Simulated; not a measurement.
# Re2Pd2O4, r2SCAN: a self-consistent calculation at fixed positions

Program: an electronic-structure code (development build), plane waves with its own PAW datasets. The cell is a known structure type with other elements put in, then strained and with its atoms displaced. It was generated, and needn't be a real material.

## Input

Lengths are in Å, energies in eV and positions fractional. Keys for the starting density, mixing and convergence are left out.

```yaml
crystal:
  lattice:
    - [0.054314, -0.064811, 4.032897]
    - [-0.20784, -5.013084, 0.075979]
    - [4.149563, 2.718901, -1.999308]
  atoms:
    - { symbol: Re, position: [0.777218, 0.750246, 0.981139], spin: 2.0 }
    - { symbol: Re, position: [0.254434, 0.227247, 0.9804], spin: 2.0 }
    - { symbol: Pd, position: [0.425784, 0.992368, 0.445895], spin: 1.0 }
    - { symbol: Pd, position: [0.02261, 0.511338, 0.511914], spin: 1.0 }
    - { symbol: O, position: [0.331227, 0.35888, 0.70825] }
    - { symbol: O, position: [0.645778, 0.105039, 0.23619] }
    - { symbol: O, position: [0.630727, 0.58886, 0.257177] }
    - { symbol: O, position: [0.397083, 0.863384, 0.731731] }
kpoints:
  mp_grid: { grid: [5, 5, 5], shift: [0.5, 0.0, 0.0] }
magnetization:
  spin_polarized: true
scf:
  occupations: { method: fermi_dirac, width: 0.1318 }
hamiltonian:
  pseudopotentials: { kind: paw }
  xc: r2scan
basis:
  ecutwfc: 500
```

## Result

- Free energy: -37991.9486 eV per cell, -4748.9936 eV per atom (its zero depends on the PAW datasets)
- Energy extrapolated to zero smearing: -37991.8250 eV per cell
- Valence electrons: 90
- k-points at the start of the run: 63
- Spin: collinear, with every site's spin moment under 0.01 μB

Electrons near each atom are the smooth valence density's integral over a sphere (radii in Å: Re 1.40, Pd 1.40, O 0.95). The spheres may overlap, only waves up to 11 Å⁻¹ are summed, and the values aren't ionic charges.

| Atom | Electrons |
|---|---|
| Re 1 | 14.47 |
| Re 2 | 14.65 |
| Pd 3 | 18.50 |
| Pd 4 | 18.88 |
| O 5 | 6.14 |
| O 6 | 6.08 |
| O 7 | 5.98 |
| O 8 | 6.12 |

Long-wave Fourier components of the smooth valence density, as its integral over the cell times exp(-iG·r), in electrons:

| h k l | d, Å | Re | Im |
|---|---|---|---|
| 0 1 -1 | 4.430 | 3.61 | 3.83 |
| 0 1 0 | 4.101 | 1.40 | 1.29 |
| 0 0 1 | 4.061 | -7.63 | -1.28 |
| 1 0 0 | 3.652 | -9.60 | -7.64 |
| 1 0 -1 | 3.569 | -11.8 | 3.68 |
| 1 1 -1 | 3.189 | 6.88 | 5.88 |
| 1 -1 0 | 3.088 | -5.94 | -5.20 |
| 1 -1 1 | 2.552 | 28.2 | 4.48 |
| 1 1 -2 | 2.548 | -33.9 | 5.62 |
| 0 2 -1 | 2.498 | -17.8 | 5.26 |
| 0 1 -2 | 2.471 | 0.35 | -6.45 |
| 1 1 0 | 2.470 | -31.6 | -2.56 |
| 1 -1 -1 | 2.373 | 30.7 | -2.73 |
| 0 1 1 | 2.299 | 1.77 | -4.13 |

This state isn't known to be the ground state.
